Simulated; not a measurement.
# C2H4, r2SCAN: a self-consistent calculation at fixed positions

Program: an electronic-structure code (development build), plane waves with its own PAW datasets. The system is an isolated atom, molecule or cluster in a periodic box.

## Input

Lengths are in Å, energies in eV and positions fractional. Keys for the starting density, mixing and convergence are left out.

```yaml
crystal:
  lattice:
    - [10.931403, 0.0, 0.0]
    - [0.0, 10.459106, 0.0]
    - [0.0, 0.0, 10.492925]
  atoms:
    - { symbol: C, position: [0.534687223, 0.398972776, 0.522433269], spin: 2.0 }
    - { symbol: C, position: [0.497646621, 0.531372549, 0.504792356] }
    - { symbol: H, position: [0.606926182, 0.399045976, 0.59357718] }
    - { symbol: H, position: [0.533551332, 0.601027224, 0.575723929] }
    - { symbol: H, position: [0.393073818, 0.538491912, 0.495909829] }
    - { symbol: H, position: [0.526043209, 0.569756524, 0.40642282] }
kpoints:
  mp_grid: { grid: [1, 1, 1], shift: [0.0, 0.0, 0.0] }
magnetization:
  spin_polarized: true
scf:
  occupations: { method: gaussian, width: 0.0145 }
hamiltonian:
  pseudopotentials: { kind: paw }
  xc: r2scan
basis:
  ecutwfc: 500
```

## Result

- Free energy: -563.7384 eV per cell, -93.9564 eV per atom (its zero depends on the PAW datasets)
- Energy extrapolated to zero smearing: -563.7384 eV per cell
- Valence electrons: 12
- k-points at the start of the run: 1
- Spin: collinear
- Total spin moment of the cell: about 0.0 μB

Electrons near each atom are the smooth valence density's integral over a sphere (radii in Å: C 1.06, H 0.66). The spheres may overlap, only waves up to 11 Å⁻¹ are summed, and the values aren't ionic charges. The spin moments are the program's own, from other spheres that don't overlap.

| Atom | Electrons | Spin moment, μB |
|---|---|---|
| C 1 | 3.92 | 0.00 |
| C 2 | 4.59 | 0.00 |
| H 3 | 0.89 | 0.00 |
| H 4 | 0.85 | -0.01 |
| H 5 | 0.80 | 0.02 |
| H 6 | 0.79 | -0.01 |

Long-wave Fourier components of the smooth valence density, as its integral over the cell times exp(-iG·r), in electrons:

| h k l | d, Å | Re | Im |
|---|---|---|---|
| 1 0 0 | 10.931 | -11.0 | 1.10 |
| 0 0 1 | 10.493 | -11.1 | 1.03 |
| 0 1 0 | 10.459 | -10.1 | -1.03 |
| 1 0 1 | 7.570 | 9.73 | -1.80 |
| 1 0 -1 | 7.570 | 10.6 | -0.04 |
| 1 1 0 | 7.557 | 10.0 | 0.11 |
| 1 -1 0 | 7.557 | 8.49 | -1.62 |
| 0 1 1 | 7.408 | 9.82 | 0.20 |
| 0 1 -1 | 7.408 | 8.79 | 1.74 |
| 1 1 1 | 6.132 | -9.37 | 0.66 |
| 1 1 -1 | 6.132 | -9.18 | -1.09 |
| 1 -1 1 | 6.132 | -7.11 | 1.88 |
| 1 -1 -1 | 6.132 | -8.62 | 1.02 |
| 2 0 0 | 5.466 | 8.55 | -1.90 |

This state isn't known to be the ground state.
